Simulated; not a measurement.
# PdEu, PBE +U: a self-consistent calculation at fixed positions

Program: an electronic-structure code (development build), plane waves with its own PAW datasets. The cell is a known structure type with other elements put in, at an estimated volume. It was generated, and needn't be a real material.

## Input

Lengths are in Å, energies in eV and positions fractional. Keys for the starting density, mixing and convergence are left out.

```yaml
crystal:
  lattice:
    - [1.70906261, 2.96018069, 0.0]
    - [-1.70906261, 2.96018069, 0.0]
    - [0.0, 0.0, 5.12533473]
  atoms:
    - { symbol: Pd, position: [0.3333, 0.3334, 0.5], spin: 1.0 }
    - { symbol: Eu, position: [0.0, 0.0, 0.0], spin: -7.0 }
kpoints:
  mp_grid: { grid: [6, 6, 4], shift: [0.0, 0.0, 0.5] }
magnetization:
  spin_polarized: true
scf:
  occupations: { method: fermi_dirac }
hamiltonian:
  pseudopotentials: { kind: paw }
  xc: pbe
  hubbard:
    projectors: atomic
    sites: [{ species: Eu, l: f, u: 8.03, j: 0.55 }]
basis:
  ecutwfc: 420
```

## Result

- Free energy: -15739.3063 eV per cell, -7869.6531 eV per atom (its zero depends on the PAW datasets)
- Energy extrapolated to zero smearing: -15739.2817 eV per cell
- Valence electrons: 35
- k-points at the start of the run: 26
- Spin: collinear
- Total spin moment of the cell: about -7.6 μB

Electrons near each atom are the smooth valence density's integral over a sphere (radii in Å: Pd 1.40, Eu 1.40). The spheres may overlap, only waves up to 11 Å⁻¹ are summed, and the values aren't ionic charges. The spin moments are the program's own, from other spheres that don't overlap.

| Atom | Electrons | Spin moment, μB |
|---|---|---|
| Pd 1 | 17.05 | -0.05 |
| Eu 2 | 14.94 | -7.12 |

Eigenvalues of the Hubbard occupation matrices (spin up; spin down):

- Eu 2 4f: 0.00 0.00 0.00 0.00 0.00 0.00 0.00; 0.99 0.99 0.99 0.99 1.00 1.00 1.00

Long-wave Fourier components of the smooth valence density, as its integral over the cell times exp(-iG·r), in electrons:

| h k l | d, Å | Re | Im |
|---|---|---|---|
| 0 0 1 | 5.125 | -1.91 | 0.00 |
| 0 1 0 | 2.960 | 3.91 | -9.99 |
| 1 0 0 | 2.960 | 3.91 | -9.99 |
| 1 1 0 | 2.960 | 3.91 | 9.99 |
| 0 1 1 | 2.563 | 13.5 | 8.71 |
| 0 1 -1 | 2.563 | 13.5 | 8.71 |
| 1 0 1 | 2.563 | 13.5 | 8.72 |
| 1 0 -1 | 2.563 | 13.5 | 8.72 |
| 1 1 1 | 2.563 | 13.5 | -8.72 |
| 1 1 -1 | 2.563 | 13.5 | -8.72 |
| 0 0 2 | 2.563 | 18.5 | 0.00 |
| 0 1 2 | 1.938 | 2.26 | -6.12 |
| 0 1 -2 | 1.938 | 2.26 | -6.12 |
| 1 0 2 | 1.938 | 2.26 | -6.12 |

This state isn't known to be the ground state.
